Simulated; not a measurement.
# S8Ti6Sr, a composed functional: a self-consistent calculation at fixed positions

Program: an electronic-structure code (development build), plane waves with its own PAW datasets. The cell is a known structure type with other elements put in, at an estimated volume. It was generated, and needn't be a real material.

## Input

Lengths are in Å, energies in eV and positions fractional. Keys for the starting density, mixing and convergence are left out.

```yaml
crystal:
  lattice:
    - [6.60563628, 0.0, 0.0]
    - [0.11551531, 6.60462938, 0.0]
    - [0.11551531, 0.11351265, 6.60365289]
  atoms:
    - { symbol: S, position: [0.379, 0.1308, 0.7357] }
    - { symbol: S, position: [0.7357, 0.379, 0.1308] }
    - { symbol: S, position: [0.1308, 0.7357, 0.379] }
    - { symbol: S, position: [0.621, 0.8692, 0.2643] }
    - { symbol: S, position: [0.2643, 0.621, 0.8692] }
    - { symbol: S, position: [0.8692, 0.2643, 0.621] }
    - { symbol: S, position: [0.241, 0.241, 0.241] }
    - { symbol: S, position: [0.759, 0.759, 0.759] }
    - { symbol: Ti, position: [0.229, 0.4192, 0.5631] }
    - { symbol: Ti, position: [0.5631, 0.229, 0.4192] }
    - { symbol: Ti, position: [0.4192, 0.5631, 0.229] }
    - { symbol: Ti, position: [0.771, 0.5808, 0.4369] }
    - { symbol: Ti, position: [0.4369, 0.771, 0.5808] }
    - { symbol: Ti, position: [0.5808, 0.4369, 0.771] }
    - { symbol: Sr, position: [0.0, 0.0, 0.0] }
kpoints:
  mp_grid: { grid: [3, 3, 3], shift: [0.5, 0.5, 0.5] }
magnetization:
  spin_polarized: false
scf:
  occupations: { method: cold, width: 0.2581 }
  lower_state_search: "off"
hamiltonian:
  pseudopotentials: { kind: paw }
  xc: { exchange: b88, correlation: lda }
basis:
  ecutwfc: 420
```

## Result

- Free energy: -26166.5696 eV per cell, -1744.4380 eV per atom (its zero depends on the PAW datasets)
- Energy extrapolated to zero smearing: -26166.5553 eV per cell
- Valence electrons: 130
- k-points at the start of the run: 6
- Spin: not polarised

Electrons near each atom are the smooth valence density's integral over a sphere (radii in Å: S 1.32, Ti 1.40, Sr 1.40). The spheres may overlap, only waves up to 11 Å⁻¹ are summed, and the values aren't ionic charges.

| Atom | Electrons |
|---|---|
| S 1 | 5.53 |
| S 2 | 5.53 |
| S 3 | 5.53 |
| S 4 | 5.53 |
| S 5 | 5.53 |
| S 6 | 5.53 |
| S 7 | 5.52 |
| S 8 | 5.52 |
| Ti 9 | 11.21 |
| Ti 10 | 11.21 |
| Ti 11 | 11.21 |
| Ti 12 | 11.21 |
| Ti 13 | 11.21 |
| Ti 14 | 11.21 |
| Sr 15 | 8.03 |

Long-wave Fourier components of the smooth valence density, as its integral over the cell times exp(-iG·r), in electrons:

| h k l | d, Å | Re | Im |
|---|---|---|---|
| 0 0 1 | 6.604 | -28.0 | 0.00 |
| 0 1 0 | 6.604 | -28.0 | 0.00 |
| 1 0 0 | 6.604 | -28.0 | 0.00 |
| 0 1 1 | 4.710 | 14.4 | 0.00 |
| 1 0 1 | 4.710 | 14.4 | 0.00 |
| 1 1 0 | 4.710 | 14.4 | 0.00 |
| 0 1 -1 | 4.630 | 12.7 | 0.00 |
| 1 0 -1 | 4.630 | 12.7 | 0.00 |
| 1 -1 0 | 4.630 | 12.7 | 0.00 |
| 1 1 1 | 3.880 | 17.5 | 0.00 |
| 1 1 -1 | 3.791 | 10.2 | 0.00 |
| 1 -1 1 | 3.791 | 10.2 | 0.00 |
| 1 -1 -1 | 3.791 | 10.2 | 0.00 |
| 0 0 2 | 3.302 | -3.04 | 0.00 |

This state isn't known to be the ground state.
